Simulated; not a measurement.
# Ti2O2Br2AuH3Yb, r2SCAN: a self-consistent calculation at fixed positions

Program: an electronic-structure code (development build), plane waves with its own PAW datasets. The cell is a stack of two films. It was generated, and needn't be a real material.

## Input

Lengths are in Å, energies in eV and positions fractional. Keys for the starting density, mixing and convergence are left out.

```yaml
crystal:
  lattice:
    - [3.724523, 3.8e-05, -0.003068]
    - [3.7e-05, 3.673607, -0.01569]
    - [-0.010596, -0.056441, 13.166129]
  atoms:
    - { symbol: Ti, position: [0.990743, 0.631941, 0.591957] }
    - { symbol: Ti, position: [0.418781, 0.154023, 0.443381] }
    - { symbol: O, position: [0.971865, 0.179258, 0.466678] }
    - { symbol: O, position: [0.503997, 0.674798, 0.542846] }
    - { symbol: Br, position: [0.929686, 0.117464, 0.073203] }
    - { symbol: Br, position: [0.45651, 0.640779, 0.302641] }
    - { symbol: Au, position: [0.534019, 0.561136, 0.871887] }
    - { symbol: H, position: [0.002138, 0.549376, 0.880529] }
    - { symbol: H, position: [0.536676, 0.064361, 0.888113] }
    - { symbol: H, position: [0.582706, 0.525288, 0.734719] }
    - { symbol: Yb, position: [0.013639, 0.997864, 0.754324] }
kpoints:
  mp_grid: { grid: [5, 5, 2], shift: [0.0, 0.5, 0.0] }
magnetization:
  spin_polarized: false
scf:
  occupations: { method: fermi_dirac }
  lower_state_search: standard
hamiltonian:
  pseudopotentials: { kind: paw }
  xc: r2scan
basis:
  ecutwfc: 500
```

## Result

- Free energy: -38753.2243 eV per cell, -3523.0204 eV per atom (its zero depends on the PAW datasets)
- Energy extrapolated to zero smearing: -38753.1075 eV per cell
- Valence electrons: 96
- k-points at the start of the run: 26
- Spin: not polarised

Electrons near each atom are the smooth valence density's integral over a sphere (radii in Å: Ti 1.40, O 0.95, Br 1.40, Au 1.40, H 0.66, Yb 1.40). The spheres may overlap, only waves up to 11 Å⁻¹ are summed, and the values aren't ionic charges.

| Atom | Electrons |
|---|---|
| Ti 1 | 11.16 |
| Ti 2 | 11.58 |
| O 3 | 5.82 |
| O 4 | 5.75 |
| Br 5 | 5.89 |
| Br 6 | 6.08 |
| Au 7 | 18.08 |
| H 8 | 0.67 |
| H 9 | 0.65 |
| H 10 | 0.63 |
| Yb 11 | 22.21 |

Long-wave Fourier components of the smooth valence density, as its integral over the cell times exp(-iG·r), in electrons:

| h k l | d, Å | Re | Im |
|---|---|---|---|
| 0 0 1 | 13.166 | -13.3 | 32.2 |
| 0 0 2 | 6.583 | -1.90 | 15.1 |
| 0 0 3 | 4.389 | -19.3 | -9.44 |
| 1 0 0 | 3.724 | 5.35 | -0.03 |
| 0 1 0 | 3.674 | 4.19 | 5.09 |
| 1 0 -1 | 3.585 | -1.78 | -8.37 |
| 1 0 1 | 3.582 | -7.26 | 20.7 |
| 0 1 -1 | 3.546 | 5.72 | -2.11 |
| 0 1 1 | 3.530 | -14.2 | 5.18 |
| 0 0 4 | 3.291 | 4.99 | -7.58 |
| 1 0 -2 | 3.244 | -15.2 | 23.2 |
| 1 0 2 | 3.239 | -12.1 | -21.8 |
| 0 1 -2 | 3.220 | -16.6 | -2.41 |
| 0 1 2 | 3.196 | -6.36 | -10.7 |

This state isn't known to be the ground state.
